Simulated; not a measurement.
# Nd2Cl2O4H4, PBE: a self-consistent calculation at fixed positions

Program: an electronic-structure code (development build), plane waves with its own PAW datasets. The cell matches entry 4315690 of the Crystallography Open Database, at 0.972 times its volume per atom.

## Input

Lengths are in Å, energies in eV and positions fractional. Keys for the starting density, mixing and convergence are left out.

```yaml
crystal:
  lattice:
    - [6.140049, 0.0, 0.0]
    - [0.0, 3.834806, 0.0]
    - [-2.669465, 0.0, 6.19604]
  atoms:
    - { symbol: Nd, position: [0.31163, 0.25, 0.13384] }
    - { symbol: Nd, position: [0.68837, 0.75, 0.86616] }
    - { symbol: Cl, position: [0.2465, 0.75, 0.4404] }
    - { symbol: Cl, position: [0.7535, 0.25, 0.5596] }
    - { symbol: O, position: [0.0995, 0.75, 0.9196] }
    - { symbol: O, position: [0.9005, 0.25, 0.0804] }
    - { symbol: H, position: [0.1131, 0.75, 0.781] }
    - { symbol: H, position: [0.8869, 0.25, 0.219] }
    - { symbol: O, position: [0.5752, 0.75, 0.1665] }
    - { symbol: O, position: [0.4248, 0.25, 0.8335] }
    - { symbol: H, position: [0.7117, 0.75, 0.3033] }
    - { symbol: H, position: [0.2883, 0.25, 0.6967] }
kpoints:
  mp_grid: { grid: [3, 5, 3], shift: [0.5, 0.0, 0.5] }
magnetization:
  spin_polarized: false
scf:
  occupations: { method: fermi_dirac }
  lower_state_search: "off"
hamiltonian:
  pseudopotentials: { kind: paw }
  xc: pbe
basis:
  ecutwfc: 420
```

## Result

- Free energy: -19164.9985 eV per cell, -1597.0832 eV per atom (its zero depends on the PAW datasets)
- Energy extrapolated to zero smearing: -19164.3777 eV per cell
- Valence electrons: 70
- k-points at the start of the run: 15
- Spin: not polarised

Electrons near each atom are the smooth valence density's integral over a sphere (radii in Å: Nd 1.40, Cl 1.28, O 0.95, H 0.66). The spheres may overlap, only waves up to 11 Å⁻¹ are summed, and the values aren't ionic charges.

| Atom | Electrons |
|---|---|
| Nd 1 | 11.49 |
| Nd 2 | 11.49 |
| Cl 3 | 6.26 |
| Cl 4 | 6.26 |
| O 5 | 5.87 |
| O 6 | 5.87 |
| H 7 | 1.04 |
| H 8 | 1.04 |
| O 9 | 5.87 |
| O 10 | 5.87 |
| H 11 | 1.04 |
| H 12 | 1.04 |

Long-wave Fourier components of the smooth valence density, as its integral over the cell times exp(-iG·r), in electrons:

| h k l | d, Å | Re | Im |
|---|---|---|---|
| 0 0 1 | 6.196 | 19.3 | 0.00 |
| 1 0 0 | 5.639 | -8.01 | 0.00 |
| 1 0 -1 | 5.357 | 6.58 | 0.00 |
| 1 0 1 | 3.532 | -6.71 | 0.00 |
| 1 0 -2 | 3.327 | 8.45 | 0.00 |
| 0 1 1 | 3.261 | -4.25 | 0.00 |
| 0 1 -1 | 3.261 | 4.25 | 0.00 |
| 1 1 0 | 3.171 | -4.45 | 0.00 |
| 1 -1 0 | 3.171 | 4.45 | 0.00 |
| 1 1 -1 | 3.118 | -4.38 | 0.00 |
| 1 -1 -1 | 3.118 | 4.38 | 0.00 |
| 0 0 2 | 3.098 | 2.46 | 0.00 |
| 2 0 -1 | 3.064 | 0.71 | 0.00 |
| 2 0 0 | 2.820 | -7.89 | 0.00 |

This state isn't known to be the ground state.
